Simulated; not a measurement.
# I2O2Cl2, PBE: a self-consistent calculation at fixed positions

Program: an electronic-structure code (development build), plane waves with its own PAW datasets. The cell is strained, with displaced atoms. It was generated, and needn't be a real material.

## Input

Lengths are in Å, energies in eV and positions fractional. Keys for the starting density, mixing and convergence are left out.

```yaml
crystal:
  lattice:
    - [4.150382, 0.005805, -0.01574]
    - [0.005031, 3.601307, -0.004784]
    - [-0.031287, -0.010971, 8.254035]
  atoms:
    - { symbol: I, position: [0.977048, 0.49869, 0.129134] }
    - { symbol: I, position: [0.463354, 0.984139, 0.903509] }
    - { symbol: O, position: [0.986858, 0.019201, 0.975832] }
    - { symbol: O, position: [0.519211, 0.465136, 0.028282] }
    - { symbol: Cl, position: [0.028917, 0.984582, 0.352522] }
    - { symbol: Cl, position: [0.521171, 0.436875, 0.648792] }
kpoints:
  mp_grid: { grid: [4, 5, 2], shift: [0.5, 0.5, 0.0] }
magnetization:
  spin_polarized: false
scf:
  occupations: { method: fermi_dirac }
  lower_state_search: "off"
hamiltonian:
  pseudopotentials: { kind: paw }
  xc: pbe
basis:
  ecutwfc: 420
```

## Result

- Free energy: -18310.1231 eV per cell, -3051.6872 eV per atom (its zero depends on the PAW datasets)
- Energy extrapolated to zero smearing: -18310.0888 eV per cell
- Valence electrons: 60
- k-points at the start of the run: 20
- Spin: not polarised

Electrons near each atom are the smooth valence density's integral over a sphere (radii in Å: I 1.40, O 0.95, Cl 1.28). The spheres may overlap, only waves up to 11 Å⁻¹ are summed, and the values aren't ionic charges.

| Atom | Electrons |
|---|---|
| I 1 | 15.20 |
| I 2 | 15.24 |
| O 3 | 5.70 |
| O 4 | 5.76 |
| Cl 5 | 6.18 |
| Cl 6 | 6.14 |

Long-wave Fourier components of the smooth valence density, as its integral over the cell times exp(-iG·r), in electrons:

| h k l | d, Å | Re | Im |
|---|---|---|---|
| 0 0 1 | 8.254 | 27.0 | -2.49 |
| 1 0 0 | 4.150 | 0.14 | -0.23 |
| 0 0 2 | 4.127 | 10.5 | -1.14 |
| 1 0 -1 | 3.719 | -2.98 | 20.3 |
| 1 0 1 | 3.697 | 0.37 | -20.1 |
| 0 1 0 | 3.601 | 0.26 | -1.82 |
| 0 1 -1 | 3.304 | 0.50 | -9.30 |
| 0 1 1 | 3.298 | 2.03 | 9.27 |
| 1 0 -2 | 2.938 | -8.24 | 9.41 |
| 1 0 2 | 2.915 | 0.83 | -9.46 |
| 0 0 3 | 2.751 | 3.86 | 2.55 |
| 1 1 0 | 2.724 | -3.73 | -3.59 |
| 0 1 -2 | 2.717 | 6.27 | -26.5 |
| 1 -1 0 | 2.716 | -4.87 | -5.27 |

This state isn't known to be the ground state.
